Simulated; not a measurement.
# NiSnF6, r2SCAN: a self-consistent calculation at fixed positions

Program: an electronic-structure code (development build), plane waves with its own PAW datasets. The cell is strained, with displaced atoms. It was generated, and needn't be a real material.

## Input

Lengths are in Å, energies in eV and positions fractional. Keys for the starting density, mixing and convergence are left out.

```yaml
crystal:
  lattice:
    - [2.717544, 4.460346, 0.079447]
    - [-2.542027, 4.359011, 0.25807]
    - [-2.75959, 1.592743, 4.355465]
  atoms:
    - { symbol: Ni, position: [0.504213, 0.970443, 0.561493] }
    - { symbol: Sn, position: [0.999122, 0.995695, 0.975923] }
    - { symbol: F, position: [0.406729, 0.633575, 0.212829] }
    - { symbol: F, position: [0.032379, 0.186018, 0.25864] }
    - { symbol: F, position: [0.785056, 0.790744, 0.231696] }
    - { symbol: F, position: [0.63591, 0.37414, 0.796804] }
    - { symbol: F, position: [0.965957, 0.840607, 0.771215] }
    - { symbol: F, position: [0.189519, 0.202819, 0.786503] }
kpoints:
  mp_grid: { grid: [4, 5, 4], shift: [0.0, 0.5, 0.5] }
magnetization:
  spin_polarized: false
scf:
  occupations: { method: fermi_dirac }
  lower_state_search: "off"
hamiltonian:
  pseudopotentials: { kind: paw }
  xc: r2scan
basis:
  ecutwfc: 500
```

## Result

- Free energy: -16735.3801 eV per cell, -2091.9225 eV per atom (its zero depends on the PAW datasets)
- Energy extrapolated to zero smearing: -16735.2442 eV per cell
- Valence electrons: 74
- k-points at the start of the run: 40
- Spin: not polarised

Electrons near each atom are the smooth valence density's integral over a sphere (radii in Å: Ni 1.38, Sn 1.40, F 0.96). The spheres may overlap, only waves up to 11 Å⁻¹ are summed, and the values aren't ionic charges.

| Atom | Electrons |
|---|---|
| Ni 1 | 16.55 |
| Sn 2 | 15.35 |
| F 3 | 6.83 |
| F 4 | 6.66 |
| F 5 | 6.76 |
| F 6 | 6.99 |
| F 7 | 6.90 |
| F 8 | 6.92 |

Long-wave Fourier components of the smooth valence density, as the integral over the cell of the density times exp(-iG·r), in electrons:

| h k l | d, Å | Re | Im |
|---|---|---|---|
| 0 1 1 | 4.312 | 3.47 | 5.88 |
| 1 0 0 | 4.284 | 1.61 | 2.06 |
| 0 0 1 | 4.192 | 1.78 | 6.79 |
| 1 1 0 | 4.048 | 0.23 | -5.30 |
| 1 0 -1 | 3.749 | 20.4 | 2.05 |
| 1 1 1 | 3.749 | 18.7 | 0.24 |
| 0 1 0 | 3.452 | 23.4 | 2.66 |
| 0 1 2 | 2.697 | 22.9 | -4.08 |
| 1 -1 -1 | 2.623 | 4.39 | 0.54 |
| 2 1 0 | 2.607 | 4.71 | 2.89 |
| 1 0 1 | 2.568 | 18.4 | -2.11 |
| 1 2 1 | 2.512 | 10.4 | 0.99 |
| 1 1 -1 | 2.464 | 23.4 | 4.18 |
| 1 -1 -2 | 2.301 | -23.4 | -11.2 |

This state isn't known to be the ground state. Spin polarisation was switched off, and a magnetic state may lie much lower.
